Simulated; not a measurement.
# Ru4Te8, a composed functional: a self-consistent calculation at fixed positions

Program: an electronic-structure code (development build), plane waves with its own PAW datasets. The cell is a known structure type with other elements put in, then strained and with its atoms displaced. It was generated, and needn't be a real material.

## Input

Lengths are in Å, energies in eV and positions fractional. Keys for the starting density, mixing and convergence are left out.

```yaml
crystal:
  lattice:
    - [6.449475, 0.084699, 0.037539]
    - [0.084699, 6.224684, -0.178358]
    - [0.037539, -0.178358, 6.058923]
  atoms:
    - { symbol: Ru, position: [0.017229, 0.983525, 0.010714] }
    - { symbol: Ru, position: [0.490748, 0.994407, 0.510331] }
    - { symbol: Ru, position: [0.509103, 0.484349, 0.007987] }
    - { symbol: Ru, position: [0.00159, 0.493726, 0.505202] }
    - { symbol: Te, position: [0.398707, 0.404705, 0.393975] }
    - { symbol: Te, position: [0.090647, 0.610978, 0.898175] }
    - { symbol: Te, position: [0.908898, 0.102206, 0.646674] }
    - { symbol: Te, position: [0.628651, 0.870417, 0.065443] }
    - { symbol: Te, position: [0.623821, 0.586505, 0.648937] }
    - { symbol: Te, position: [0.889269, 0.380561, 0.105245] }
    - { symbol: Te, position: [0.127165, 0.909137, 0.357003] }
    - { symbol: Te, position: [0.361985, 0.092712, 0.880492] }
kpoints:
  mp_grid: { grid: [3, 3, 3], shift: [0.0, 0.0, 0.5] }
magnetization:
  spin_polarized: false
scf:
  occupations: { method: methfessel_paxton, width: 0.0248 }
  lower_state_search: "off"
hamiltonian:
  pseudopotentials: { kind: paw }
  xc:
    exchange: { pbe: { weight: 1.0, kappa: 0.859, mu: 0.1732 } }
    correlation: pbe
basis:
  ecutwfc: 420
```

## Result

- Free energy: -78890.6814 eV per cell, -6574.2234 eV per atom (its zero depends on the PAW datasets)
- Energy extrapolated to zero smearing: -78890.6814 eV per cell
- Valence electrons: 192
- k-points at the start of the run: 14
- Spin: not polarised

Electrons near each atom are the smooth valence density's integral over a sphere (radii in Å: Ru 1.40, Te 1.40). The spheres may overlap, only waves up to 11 Å⁻¹ are summed, and the values aren't ionic charges.

| Atom | Electrons |
|---|---|
| Ru 1 | 16.00 |
| Ru 2 | 15.28 |
| Ru 3 | 15.55 |
| Ru 4 | 15.35 |
| Te 5 | 14.45 |
| Te 6 | 14.59 |
| Te 7 | 14.41 |
| Te 8 | 14.40 |
| Te 9 | 14.55 |
| Te 10 | 14.52 |
| Te 11 | 14.55 |
| Te 12 | 14.51 |

Long-wave Fourier components of the smooth valence density, as its integral over the cell times exp(-iG·r), in electrons:

| h k l | d, Å | Re | Im |
|---|---|---|---|
| 1 0 0 | 6.447 | 3.99 | -1.78 |
| 0 1 0 | 6.215 | -0.24 | 0.46 |
| 0 0 1 | 6.051 | 8.49 | 6.08 |
| 1 1 0 | 4.537 | 2.07 | -9.00 |
| 0 1 -1 | 4.468 | 2.37 | 3.77 |
| 1 0 1 | 4.441 | -1.49 | 2.78 |
| 1 -1 0 | 4.415 | 5.16 | -7.96 |
| 1 0 -1 | 4.383 | 8.15 | 6.08 |
| 0 1 1 | 4.215 | 2.34 | 6.10 |
| 1 1 -1 | 3.689 | 3.63 | 5.52 |
| 1 -1 1 | 3.655 | 7.26 | -1.58 |
| 1 1 1 | 3.573 | 9.12 | -6.42 |
| 1 -1 -1 | 3.484 | 9.93 | -1.09 |
| 2 0 0 | 3.224 | 51.8 | -3.13 |

This state isn't known to be the ground state.
